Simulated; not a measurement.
# NiKNa2O2, a composed functional: a self-consistent calculation at fixed positions

Program: an electronic-structure code (development build), plane waves with its own PAW datasets. The cell is a known structure type with other elements put in, at an estimated volume. It was generated, and needn't be a real material.

## Input

Lengths are in Å, energies in eV and positions fractional. Keys for the starting density, mixing and convergence are left out.

```yaml
crystal:
  lattice:
    - [0.0, 4.333265, 0.0]
    - [4.333265, 0.0, 0.0]
    - [2.166633, 2.166633, -5.453385]
  atoms:
    - { symbol: Ni, position: [0.0, 0.0, 0.0], spin: 2.0 }
    - { symbol: K, position: [0.581, 0.581, 0.838], spin: 0.0 }
    - { symbol: Na, position: [0.266, 0.766, 0.468], spin: 0.0 }
    - { symbol: Na, position: [0.766, 0.266, 0.468], spin: 0.0 }
    - { symbol: O, position: [0.833, 0.833, 0.334], spin: 0.0 }
    - { symbol: O, position: [0.159, 0.159, 0.682], spin: 0.0 }
kpoints:
  mp_grid: { grid: [5, 5, 4], shift: [0, 0, 0] }
magnetization:
  spin_polarized: true
scf:
  occupations: { method: fermi_dirac }
hamiltonian:
  pseudopotentials: { kind: paw }
  xc: { exchange: pbe, correlation: pbe, exx: { coeff: 0.347 } }
basis:
  ecutwfc: 420
```

## Result

- Free energy: -11486.9769 eV per cell, -1914.4961 eV per atom (its zero depends on the PAW datasets)
- Energy extrapolated to zero smearing: -11486.9769 eV per cell
- Valence electrons: 57
- k-points at the start of the run: 33
- Spin: collinear
- Total spin moment of the cell: about 1.0 μB

Electrons near each atom are the smooth valence density's integral over a sphere (radii in Å: Ni 1.38, K 1.40, Na 1.40, O 0.95). The spheres may overlap, only waves up to 11 Å⁻¹ are summed, and the values aren't ionic charges. The spin moments are the program's own, from other spheres that don't overlap.

| Atom | Electrons | Spin moment, μB |
|---|---|---|
| Ni 1 | 18.26 | 0.94 |
| K 2 | 7.88 | -0.01 |
| Na 3 | 8.44 | 0.00 |
| Na 4 | 8.44 | 0.00 |
| O 5 | 5.70 | 0.04 |
| O 6 | 5.71 | 0.05 |

Long-wave Fourier components of the smooth valence density, as its integral over the cell times exp(-iG·r), in electrons:

| h k l | d, Å | Re | Im |
|---|---|---|---|
| 0 0 1 | 5.453 | -0.78 | 3.22 |
| 0 1 0 | 4.027 | 15.3 | 3.22 |
| 0 1 1 | 4.027 | 15.3 | -3.22 |
| 1 0 0 | 4.027 | 15.3 | 3.22 |
| 1 0 1 | 4.027 | 15.3 | -3.22 |
| 1 1 1 | 3.064 | 14.7 | 0.00 |
| 1 -1 0 | 3.064 | 14.5 | 0.00 |
| 0 1 -1 | 2.785 | 4.19 | 4.05 |
| 1 0 -1 | 2.785 | 4.19 | 4.05 |
| 0 1 2 | 2.785 | 4.19 | -4.05 |
| 1 0 2 | 2.785 | 4.19 | -4.05 |
| 0 0 2 | 2.727 | 18.0 | 9.71 |
| 1 1 0 | 2.671 | 23.7 | -6.58 |
| 1 -1 1 | 2.671 | 23.6 | 6.58 |

This state isn't known to be the ground state.
